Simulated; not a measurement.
# Os2Ti2, a composed functional: a self-consistent calculation at fixed positions

Program: an electronic-structure code (development build), plane waves with its own PAW datasets. The cell is disordered. It was generated, and needn't be a real material.

## Input

Lengths are in Å, energies in eV and positions fractional. Keys for the starting density, mixing and convergence are left out.

```yaml
crystal:
  lattice:
    - [3.848308, -0.249645, 0.278823]
    - [0.368404, 3.97377, 0.802638]
    - [-0.106101, 0.333988, 4.416075]
  atoms:
    - { symbol: Os, position: [0.854707, 0.597519, 0.083395] }
    - { symbol: Os, position: [0.787316, 0.124843, 0.641537] }
    - { symbol: Ti, position: [0.268991, 0.557221, 0.613968] }
    - { symbol: Ti, position: [0.368524, 0.156161, 0.192348] }
kpoints:
  mp_grid: { grid: [5, 5, 4], shift: [0.0, 0.5, 0.5] }
magnetization:
  spin_polarized: false
scf:
  occupations: { method: fermi_dirac }
  lower_state_search: "off"
hamiltonian:
  pseudopotentials: { kind: paw }
  xc: { exchange: { rpbe: 0.18, rpw86: 0.82 }, correlation: lyp }
basis:
  ecutwfc: 420
```

## Result

- Free energy: -27907.2050 eV per cell, -6976.8013 eV per atom (its zero depends on the PAW datasets)
- Energy extrapolated to zero smearing: -27907.1263 eV per cell
- Valence electrons: 56
- k-points at the start of the run: 50
- Spin: not polarised

Electrons near each atom are the smooth valence density's integral over a sphere (radii in Å: Os 1.40, Ti 1.40). The spheres may overlap, only waves up to 11 Å⁻¹ are summed, and the values aren't ionic charges.

| Atom | Electrons |
|---|---|
| Os 1 | 14.95 |
| Os 2 | 14.98 |
| Ti 3 | 11.18 |
| Ti 4 | 11.19 |

Long-wave Fourier components of the smooth valence density, as its integral over the cell times exp(-iG·r), in electrons:

| h k l | d, Å | Re | Im |
|---|---|---|---|
| 0 0 1 | 4.266 | -0.86 | 0.74 |
| 0 1 0 | 3.920 | -4.65 | -5.76 |
| 1 0 0 | 3.861 | 2.56 | 4.79 |
| 0 1 1 | 3.368 | -4.12 | 5.81 |
| 1 0 1 | 2.911 | -1.11 | 7.01 |
| 1 0 -1 | 2.816 | 5.51 | 1.20 |
| 1 1 0 | 2.794 | -4.56 | 9.24 |
| 1 -1 0 | 2.709 | -4.67 | -1.21 |
| 1 1 1 | 2.607 | -22.1 | 8.19 |
| 0 1 -1 | 2.566 | -2.94 | 3.58 |
| 1 -1 -1 | 2.474 | 21.6 | -11.6 |
| 1 1 -1 | 2.137 | -5.96 | -19.4 |
| 1 -1 1 | 2.137 | -11.7 | -17.8 |
| 0 0 2 | 2.133 | -1.49 | -19.2 |

This state isn't known to be the ground state.
